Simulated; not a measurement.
# Ce2, PBE: a self-consistent calculation at fixed positions

Program: an electronic-structure code (development build), plane waves with its own PAW datasets. The cell matches entry 1533274 of the Crystallography Open Database, at 1.000 times its volume per atom.

## Input

Lengths are in Å, energies in eV and positions fractional. Keys for the starting density, mixing and convergence are left out.

```yaml
crystal:
  lattice:
    - [1.547, 3.0035, 0.0]
    - [1.547, -3.0035, 0.0]
    - [0.0, 0.0, -5.246]
  atoms:
    - { symbol: Ce, position: [0.105, 0.895, 0.75] }
    - { symbol: Ce, position: [0.895, 0.105, 0.25] }
kpoints:
  mp_grid: { grid: [6, 6, 4], shift: [0.0, 0.0, 0.5] }
magnetization:
  spin_polarized: false
scf:
  occupations: { method: methfessel_paxton, width: 0.1412 }
  lower_state_search: "off"
hamiltonian:
  pseudopotentials: { kind: paw }
  xc: pbe
basis:
  ecutwfc: 420
```

## Result

- Free energy: -13151.1052 eV per cell, -6575.5526 eV per atom (its zero depends on the PAW datasets)
- Energy extrapolated to zero smearing: -13151.1064 eV per cell
- Valence electrons: 24
- k-points at the start of the run: 26
- Spin: not polarised

Electrons near each atom are the smooth valence density's integral over a sphere (radii in Å: Ce 1.40). The spheres may overlap, only waves up to 11 Å⁻¹ are summed, and the values aren't ionic charges.

| Atom | Electrons |
|---|---|
| Ce 1 | 9.75 |
| Ce 2 | 9.75 |

Long-wave Fourier components of the smooth valence density, as its integral over the cell times exp(-iG·r), in electrons:

| h k l | d, Å | Re | Im |
|---|---|---|---|
| 1 -1 0 | 3.003 | 2.34 | 0.00 |
| 0 1 0 | 2.751 | 6.14 | 0.00 |
| 1 0 0 | 2.751 | 6.14 | 0.00 |
| 0 0 2 | 2.623 | -6.89 | 0.00 |
| 1 -1 1 | 2.607 | 6.57 | 0.00 |
| 1 -1 -1 | 2.607 | -6.57 | 0.00 |
| 0 1 1 | 2.436 | -3.52 | 0.00 |
| 0 1 -1 | 2.436 | 3.52 | 0.00 |
| 1 0 1 | 2.436 | 3.52 | 0.00 |
| 1 0 -1 | 2.436 | -3.52 | 0.00 |
| 1 -1 2 | 1.976 | -0.65 | 0.00 |
| 1 -1 -2 | 1.976 | -0.65 | 0.00 |
| 0 1 2 | 1.898 | -1.74 | 0.00 |
| 0 1 -2 | 1.898 | -1.74 | 0.00 |

This state isn't known to be the ground state.
